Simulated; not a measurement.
# Sb4Mn2, a composed functional: a self-consistent calculation at fixed positions

Program: an electronic-structure code (development build), plane waves with its own PAW datasets. The cell is a known structure type with other elements put in, at an estimated volume. It was generated, and needn't be a real material.

## Input

Lengths are in Å, energies in eV and positions fractional. Keys for the starting density, mixing and convergence are left out.

```yaml
crystal:
  lattice:
    - [0.0, 3.58445268, 0.0]
    - [5.04489404, -1.79222584, 0.0]
    - [-0.93583826, 1.79222584, -7.10849217]
  atoms:
    - { symbol: Sb, position: [0.4052, 0.6976, 0.8872] }
    - { symbol: Sb, position: [0.5948, 0.3024, 0.1128] }
    - { symbol: Sb, position: [0.8526, 0.2398, 0.5346] }
    - { symbol: Sb, position: [0.1474, 0.7602, 0.4654] }
    - { symbol: Mn, position: [0.1522, 0.114, 0.8096], spin: 4.5 }
    - { symbol: Mn, position: [0.8478, 0.886, 0.1904], spin: -4.5 }
kpoints:
  mp_grid: { grid: [3, 2, 2], shift: [0, 0, 0] }
magnetization:
  spin_polarized: true
scf:
  occupations: { method: fermi_dirac }
hamiltonian:
  pseudopotentials: { kind: paw }
  xc:
    exchange: pbe
    correlation: pbe
    exx: { coeff: 0.215, omega: 0.169 }
basis:
  ecutwfc: 420
```

## Result

The hybrid ran on the mesh above. Its free energy and density were then corrected to a 5×4×3 mesh, by adding the change that a PBE run showed between the two meshes.

- Free energy: -33748.1460 eV per cell, -5624.6910 eV per atom (its zero depends on the PAW datasets)
- Valence electrons: 90
- k-points at the start of the run: 8
- Spin: collinear
- Total spin moment of the cell: about 0.0 μB

Electrons near each atom are the smooth valence density's integral over a sphere (radii in Å: Sb 1.40, Mn 1.40). The spheres may overlap, only waves up to 11 Å⁻¹ are summed, and the values aren't ionic charges. The spin moments are the program's own, from other spheres that don't overlap.

| Atom | Electrons | Spin moment, μB |
|---|---|---|
| Sb 1 | 13.10 | 0.00 |
| Sb 2 | 13.10 | 0.00 |
| Sb 3 | 13.19 | -0.06 |
| Sb 4 | 13.19 | 0.06 |
| Mn 5 | 14.19 | 3.93 |
| Mn 6 | 14.19 | -3.93 |

Long-wave Fourier components of the smooth valence density, as the integral over the cell of the density times exp(-iG·r), in electrons:

| h k l | d, Å | Re | Im |
|---|---|---|---|
| 0 0 1 | 7.109 | 4.33 | 0.00 |
| 0 1 0 | 5.002 | 13.2 | 0.00 |
| 0 1 -1 | 4.368 | -6.21 | 0.00 |
| 0 1 1 | 3.860 | 5.86 | 0.00 |
| 0 0 2 | 3.554 | 4.62 | 0.00 |
| 1 0 0 | 3.316 | 8.26 | 0.00 |
| 1 -1 1 | 3.316 | 8.26 | 0.00 |
| 1 0 1 | 3.251 | 1.76 | 0.00 |
| 1 -1 0 | 3.251 | 1.74 | 0.00 |
| 0 1 -2 | 3.094 | 3.74 | 0.00 |
| 1 0 -1 | 2.808 | -34.4 | 0.00 |
| 1 -1 2 | 2.808 | -34.4 | 0.00 |
| 0 1 2 | 2.734 | -24.0 | 0.00 |
| 1 0 2 | 2.693 | 23.6 | 0.00 |

This state isn't known to be the ground state. The atoms' spin moments are those before the correction to the finer mesh.
